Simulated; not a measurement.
# Cl6Au2, a composed functional: a self-consistent calculation at fixed positions

Program: an electronic-structure code (development build), plane waves with its own PAW datasets. The cell is a known structure type with other elements put in, then strained and with its atoms displaced. It was generated, and needn't be a real material.

## Input

Lengths are in Å, energies in eV and positions fractional. Keys for the starting density, mixing and convergence are left out.

```yaml
crystal:
  lattice:
    - [3.920238, 0.13197, 0.097662]
    - [1.765332, -5.814947, -0.089856]
    - [-0.213132, -0.205056, -8.522872]
  atoms:
    - { symbol: Cl, position: [0.60048, 0.786502, 0.945218] }
    - { symbol: Cl, position: [0.397997, 0.218915, 0.453854] }
    - { symbol: Cl, position: [0.364972, 0.209593, 0.049808] }
    - { symbol: Cl, position: [0.641702, 0.77974, 0.55346] }
    - { symbol: Au, position: [0.114072, 0.831608, 0.735902] }
    - { symbol: Au, position: [0.899632, 0.164481, 0.245409] }
    - { symbol: Cl, position: [0.848997, 0.304017, 0.745256] }
    - { symbol: Cl, position: [0.149123, 0.658128, 0.238154] }
kpoints:
  mp_grid: { grid: [3, 2, 1], shift: [0, 0, 0] }
magnetization:
  spin_polarized: false
scf:
  occupations: { method: fermi_dirac }
hamiltonian:
  pseudopotentials: { kind: paw }
  xc:
    exchange: pbe
    correlation: pbe
    exx: { coeff: 0.324, omega: 0.239 }
basis:
  ecutwfc: 420
```

## Result

The hybrid ran on the mesh above. Its free energy and density were then corrected to a 5×3×2 mesh, by adding the change that a PBE run showed between the two meshes.

- Free energy: -32783.9693 eV per cell, -4097.9962 eV per atom (its zero depends on the PAW datasets)
- Valence electrons: 80
- k-points at the start of the run: 4
- Spin: not polarised

Electrons near each atom are the smooth valence density's integral over a sphere (radii in Å: Cl 1.28, Au 1.40). The spheres may overlap, only waves up to 11 Å⁻¹ are summed, and the values aren't ionic charges.

| Atom | Electrons |
|---|---|
| Cl 1 | 6.06 |
| Cl 2 | 6.03 |
| Cl 3 | 6.07 |
| Cl 4 | 6.11 |
| Au 5 | 17.53 |
| Au 6 | 17.47 |
| Cl 7 | 6.03 |
| Cl 8 | 6.03 |

Long-wave Fourier components of the smooth valence density, as its integral over the cell times exp(-iG·r), in electrons:

| h k l | d, Å | Re | Im |
|---|---|---|---|
| 0 0 1 | 8.508 | -0.81 | 0.40 |
| 0 1 0 | 5.867 | 16.2 | -0.37 |
| 0 1 1 | 4.935 | -23.7 | -0.19 |
| 0 1 -1 | 4.731 | 23.1 | -1.83 |
| 0 0 2 | 4.254 | -23.3 | -4.56 |
| 1 0 0 | 3.784 | 13.7 | -0.79 |
| 1 1 0 | 3.639 | 14.9 | -0.31 |
| 1 0 -1 | 3.538 | -6.51 | 0.28 |
| 0 1 2 | 3.520 | -5.06 | -1.03 |
| 1 1 -1 | 3.383 | -1.37 | -2.52 |
| 1 0 1 | 3.382 | 5.32 | -1.61 |
| 0 1 -2 | 3.372 | -7.91 | 1.23 |
| 1 1 1 | 3.310 | -0.18 | -0.76 |
| 0 2 0 | 2.933 | -27.1 | -1.43 |

This state isn't known to be the ground state.
